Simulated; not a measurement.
# Ge4Pd4, PBE: a self-consistent calculation at fixed positions

Program: an electronic-structure code (development build), plane waves with its own PAW datasets. The cell matches entry 1541126 of the Crystallography Open Database, at 1.028 times its volume per atom.

## Input

Lengths are in Å, energies in eV and positions fractional. Keys for the starting density, mixing and convergence are left out.

```yaml
crystal:
  lattice:
    - [5.835773, 0.0, 0.0]
    - [0.0, 3.513374, 0.0]
    - [0.0, 0.0, 6.317209]
  atoms:
    - { symbol: Ge, position: [0.19, 0.25, 0.575] }
    - { symbol: Ge, position: [0.31, 0.75, 0.075] }
    - { symbol: Ge, position: [0.69, 0.25, 0.925] }
    - { symbol: Ge, position: [0.81, 0.75, 0.425] }
    - { symbol: Pd, position: [0.005, 0.25, 0.188] }
    - { symbol: Pd, position: [0.495, 0.75, 0.688] }
    - { symbol: Pd, position: [0.505, 0.25, 0.312] }
    - { symbol: Pd, position: [0.995, 0.75, 0.812] }
kpoints:
  mp_grid: { grid: [3, 5, 3], shift: [0.0, 0.0, 0.5] }
magnetization:
  spin_polarized: false
scf:
  occupations: { method: fermi_dirac }
  lower_state_search: "off"
hamiltonian:
  pseudopotentials: { kind: paw }
  xc: pbe
basis:
  ecutwfc: 420
```

## Result

- Free energy: -45074.9603 eV per cell, -5634.3700 eV per atom (its zero depends on the PAW datasets)
- Energy extrapolated to zero smearing: -45074.9281 eV per cell
- Valence electrons: 128
- k-points at the start of the run: 12
- Spin: not polarised

Electrons near each atom are the smooth valence density's integral over a sphere (radii in Å: Ge 1.40, Pd 1.40). The spheres may overlap, only waves up to 11 Å⁻¹ are summed, and the values aren't ionic charges.

| Atom | Electrons |
|---|---|
| Ge 1 | 13.01 |
| Ge 2 | 13.01 |
| Ge 3 | 13.01 |
| Ge 4 | 13.01 |
| Pd 5 | 17.52 |
| Pd 6 | 17.52 |
| Pd 7 | 17.52 |
| Pd 8 | 17.52 |

Long-wave Fourier components of the smooth valence density, as its integral over the cell times exp(-iG·r), in electrons:

| h k l | d, Å | Re | Im |
|---|---|---|---|
| 1 0 1 | 4.287 | 6.93 | 0.00 |
| 1 0 -1 | 4.287 | 6.93 | 0.00 |
| 0 0 2 | 3.159 | -11.2 | 0.00 |
| 0 1 1 | 3.071 | -26.1 | 0.00 |
| 0 1 -1 | 3.071 | 26.1 | 0.00 |
| 2 0 0 | 2.918 | 17.8 | 0.00 |
| 1 0 2 | 2.778 | -28.6 | 0.00 |
| 1 0 -2 | 2.778 | 28.6 | 0.00 |
| 1 1 1 | 2.717 | 29.5 | 0.00 |
| 1 1 -1 | 2.717 | 29.5 | 0.00 |
| 1 -1 1 | 2.717 | -29.5 | 0.00 |
| 1 -1 -1 | 2.717 | -29.5 | 0.00 |
| 2 0 1 | 2.649 | 8.71 | 0.00 |
| 2 0 -1 | 2.649 | -8.71 | 0.00 |

This state isn't known to be the ground state.
